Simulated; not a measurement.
# Sm3Ni6Si6, a composed functional: a self-consistent calculation at fixed positions

Program: an electronic-structure code (development build), plane waves with its own PAW datasets. The cell is a slab in vacuum. It was generated, and needn't be a real material.

## Input

Lengths are in Å, energies in eV and positions fractional. Keys for the starting density, mixing and convergence are left out.

```yaml
crystal:
  lattice:
    - [3.918773, 0.0, 0.0]
    - [0.063259, 3.992726, 0.0]
    - [0.0, 0.0, 26.323526]
  atoms:
    - { symbol: Sm, position: [0.80454, 0.204897, 0.072811] }
    - { symbol: Sm, position: [0.309403, 0.680204, 0.255249] }
    - { symbol: Sm, position: [0.817836, 0.179764, 0.434909] }
    - { symbol: Ni, position: [0.803487, 0.673022, 0.161763] }
    - { symbol: Ni, position: [0.325304, 0.181408, 0.340593] }
    - { symbol: Ni, position: [0.818216, 0.687474, 0.527599] }
    - { symbol: Ni, position: [0.342162, 0.195345, 0.158439] }
    - { symbol: Ni, position: [0.812577, 0.695256, 0.342641] }
    - { symbol: Ni, position: [0.325751, 0.176969, 0.529465] }
    - { symbol: Si, position: [0.307232, 0.705447, 0.115064] }
    - { symbol: Si, position: [0.824242, 0.180871, 0.296374] }
    - { symbol: Si, position: [0.308925, 0.692066, 0.485747] }
    - { symbol: Si, position: [0.315428, 0.704525, 0.022932] }
    - { symbol: Si, position: [0.849334, 0.176564, 0.203691] }
    - { symbol: Si, position: [0.331277, 0.696922, 0.383918] }
kpoints:
  mp_grid: { grid: [5, 5, 1], shift: [0.5, 0.0, 0.0] }
magnetization:
  spin_polarized: false
scf:
  occupations: { method: fermi_dirac }
  lower_state_search: "off"
hamiltonian:
  pseudopotentials: { kind: paw }
  xc: { exchange: { pbe: 0.46, rpbe: 0.54 }, correlation: pbesol }
basis:
  ecutwfc: 420
```

## Result

- Free energy: -63703.4066 eV per cell, -4246.8938 eV per atom (its zero depends on the PAW datasets)
- Energy extrapolated to zero smearing: -63702.1989 eV per cell
- Valence electrons: 180
- k-points at the start of the run: 13
- Spin: not polarised

Electrons near each atom are the smooth valence density's integral over a sphere (radii in Å: Sm 1.40, Ni 1.38, Si 1.40). The spheres may overlap, only waves up to 11 Å⁻¹ are summed, and the values aren't ionic charges.

| Atom | Electrons |
|---|---|
| Sm 1 | 13.77 |
| Sm 2 | 13.80 |
| Sm 3 | 13.75 |
| Ni 4 | 18.06 |
| Ni 5 | 18.08 |
| Ni 6 | 17.54 |
| Ni 7 | 18.07 |
| Ni 8 | 18.08 |
| Ni 9 | 17.46 |
| Si 10 | 3.80 |
| Si 11 | 3.80 |
| Si 12 | 3.73 |
| Si 13 | 3.06 |
| Si 14 | 3.78 |
| Si 15 | 3.80 |

Long-wave Fourier components of the smooth valence density, as its integral over the cell times exp(-iG·r), in electrons:

| h k l | d, Å | Re | Im |
|---|---|---|---|
| 0 0 1 | 26.323 | -36.5 | -96.8 |
| 0 0 2 | 13.162 | 10.0 | -12.4 |
| 0 0 3 | 8.774 | -30.7 | -9.08 |
| 0 0 4 | 6.581 | -7.44 | -23.3 |
| 0 0 5 | 5.265 | -23.9 | 53.4 |
| 0 0 6 | 4.387 | 46.6 | -24.8 |
| 0 1 0 | 3.993 | 2.56 | -6.45 |
| 0 1 1 | 3.948 | -2.91 | -0.52 |
| 0 1 -1 | 3.948 | -4.32 | -3.73 |
| 1 0 0 | 3.918 | -1.97 | 8.63 |
| 1 0 1 | 3.876 | -0.56 | 3.52 |
| 1 0 -1 | 3.876 | -1.98 | -3.25 |
| 0 1 2 | 3.821 | 4.81 | -12.4 |
| 0 1 -2 | 3.821 | 11.2 | -18.1 |

This state isn't known to be the ground state.
